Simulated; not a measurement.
# Cu2La2Se2O2, PBE +U: a self-consistent calculation at fixed positions

Program: an electronic-structure code (development build), plane waves with its own PAW datasets. The cell is strained, with displaced atoms. It was generated, and needn't be a real material.

## Input

Lengths are in Å, energies in eV and positions fractional. Keys for the starting density, mixing and convergence are left out.

```yaml
crystal:
  lattice:
    - [4.251315, -0.014865, -0.206291]
    - [-0.014865, 4.203225, -0.048724]
    - [-0.446223, -0.105394, 8.551252]
  atoms:
    - { symbol: Cu, position: [0.227021, 0.789064, 0.500074] }
    - { symbol: Cu, position: [0.758626, 0.239369, 0.499368] }
    - { symbol: La, position: [0.233426, 0.255528, 0.147136] }
    - { symbol: La, position: [0.758704, 0.727269, 0.853516] }
    - { symbol: Se, position: [0.241195, 0.263808, 0.673852] }
    - { symbol: Se, position: [0.745152, 0.751609, 0.32498] }
    - { symbol: O, position: [0.247079, 0.758727, 0.010383] }
    - { symbol: O, position: [0.732258, 0.26768, 0.000755] }
kpoints:
  mp_grid: { grid: [4, 4, 2], shift: [0.5, 0.0, 0.0] }
magnetization:
  spin_polarized: true
scf:
  occupations: { method: fermi_dirac }
hamiltonian:
  pseudopotentials: { kind: paw }
  xc: pbe
  hubbard:
    projectors: all-electron-ortho-atomic
    sites: [{ species: Cu, l: d, u: 6.22, j: 0.68 }]
total_charge: -2
basis:
  ecutwfc: 420
```

## Result

- Free energy: -37807.3826 eV per cell, -4725.9228 eV per atom (its zero depends on the PAW datasets)
- Energy extrapolated to zero smearing: -37807.2963 eV per cell
- Valence electrons: 106
- k-points at the start of the run: 16
- Spin: collinear, with every site's spin moment under 0.01 μB

Electrons near each atom are the smooth valence density's integral over a sphere (radii in Å: Cu 1.40, La 1.40, Se 1.40, O 0.95). The spheres may overlap, only waves up to 11 Å⁻¹ are summed, and the values aren't ionic charges.

| Atom | Electrons |
|---|---|
| Cu 1 | 18.65 |
| Cu 2 | 18.65 |
| La 3 | 8.39 |
| La 4 | 8.40 |
| Se 5 | 15.26 |
| Se 6 | 15.26 |
| O 7 | 5.71 |
| O 8 | 5.71 |

Long-wave Fourier components of the smooth valence density, as its integral over the cell times exp(-iG·r), in electrons:

| h k l | d, Å | Re | Im |
|---|---|---|---|
| 0 0 1 | 8.518 | -27.4 | -0.55 |
| 0 0 2 | 4.259 | 24.9 | -0.72 |
| 1 0 0 | 4.235 | 4.07 | 0.15 |
| 0 1 0 | 4.202 | 2.67 | -0.45 |
| 1 0 -1 | 3.954 | -16.1 | -0.79 |
| 0 1 -1 | 3.806 | -18.8 | 2.08 |
| 0 1 1 | 3.732 | 8.01 | -1.07 |
| 1 0 1 | 3.648 | 9.80 | 0.66 |
| 1 0 -2 | 3.166 | 29.6 | 1.03 |
| 0 1 -2 | 3.029 | 29.9 | -0.96 |
| 1 -1 0 | 2.996 | -7.36 | -3.39 |
| 1 1 0 | 2.970 | 8.50 | -1.96 |
| 0 1 2 | 2.955 | -19.5 | -0.11 |
| 1 1 -1 | 2.884 | -14.3 | 0.98 |

This state isn't known to be the ground state.
